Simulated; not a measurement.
# PZn, r2SCAN: a self-consistent calculation at fixed positions

Program: an electronic-structure code (development build), plane waves with its own PAW datasets. The system is an isolated atom, molecule or cluster in a periodic box.

## Input

Lengths are in Å, energies in eV and positions fractional. Keys for the starting density, mixing and convergence are left out.

```yaml
crystal:
  lattice:
    - [10.785103, 0.0, 0.0]
    - [0.0, 9.670714, 0.0]
    - [0.0, 0.0, 9.578761]
  atoms:
    - { symbol: P, position: [0.917731, 0.355797, 0.703161] }
    - { symbol: Zn, position: [0.090655, 0.485746, 0.820902] }
kpoints:
  mp_grid: { grid: [1, 1, 1], shift: [0.0, 0.0, 0.0] }
magnetization:
  spin_polarized: false
scf:
  occupations: { method: fermi_dirac, width: 0.0378 }
  lower_state_search: "off"
hamiltonian:
  pseudopotentials: { kind: paw }
  xc: r2scan
basis:
  ecutwfc: 500
```

## Result

- Free energy: -4079.2547 eV per cell, -2039.6273 eV per atom (its zero depends on the PAW datasets)
- Energy extrapolated to zero smearing: -4079.2101 eV per cell
- Valence electrons: 17
- k-points at the start of the run: 1
- Spin: not polarised

Electrons near each atom are the smooth valence density's integral over a sphere (radii in Å: P 1.39, Zn 1.40). The spheres may overlap, only waves up to 11 Å⁻¹ are summed, and the values aren't ionic charges.

| Atom | Electrons |
|---|---|
| P 1 | 3.87 |
| Zn 2 | 10.79 |

Long-wave Fourier components of the smooth valence density, as its integral over the cell times exp(-iG·r), in electrons:

| h k l | d, Å | Re | Im |
|---|---|---|---|
| 1 0 0 | 10.785 | 13.8 | -3.70 |
| 0 1 0 | 9.671 | -14.1 | -4.74 |
| 0 0 1 | 9.579 | 3.47 | 14.7 |
| 1 1 0 | 7.200 | -10.5 | 0.61 |
| 1 -1 0 | 7.200 | -12.5 | 8.28 |
| 1 0 1 | 7.162 | 6.10 | 8.91 |
| 1 0 -1 | 7.162 | -0.41 | -14.9 |
| 0 1 1 | 6.806 | 0.22 | -11.8 |
| 0 1 -1 | 6.806 | -7.88 | 12.7 |
| 1 1 1 | 5.755 | -4.37 | -5.99 |
| 1 1 -1 | 5.755 | -3.10 | 12.2 |
| 1 -1 1 | 5.755 | -9.76 | -8.52 |
| 1 -1 -1 | 5.755 | 4.60 | 13.2 |
| 2 0 0 | 5.393 | 6.41 | -6.23 |

This state isn't known to be the ground state.
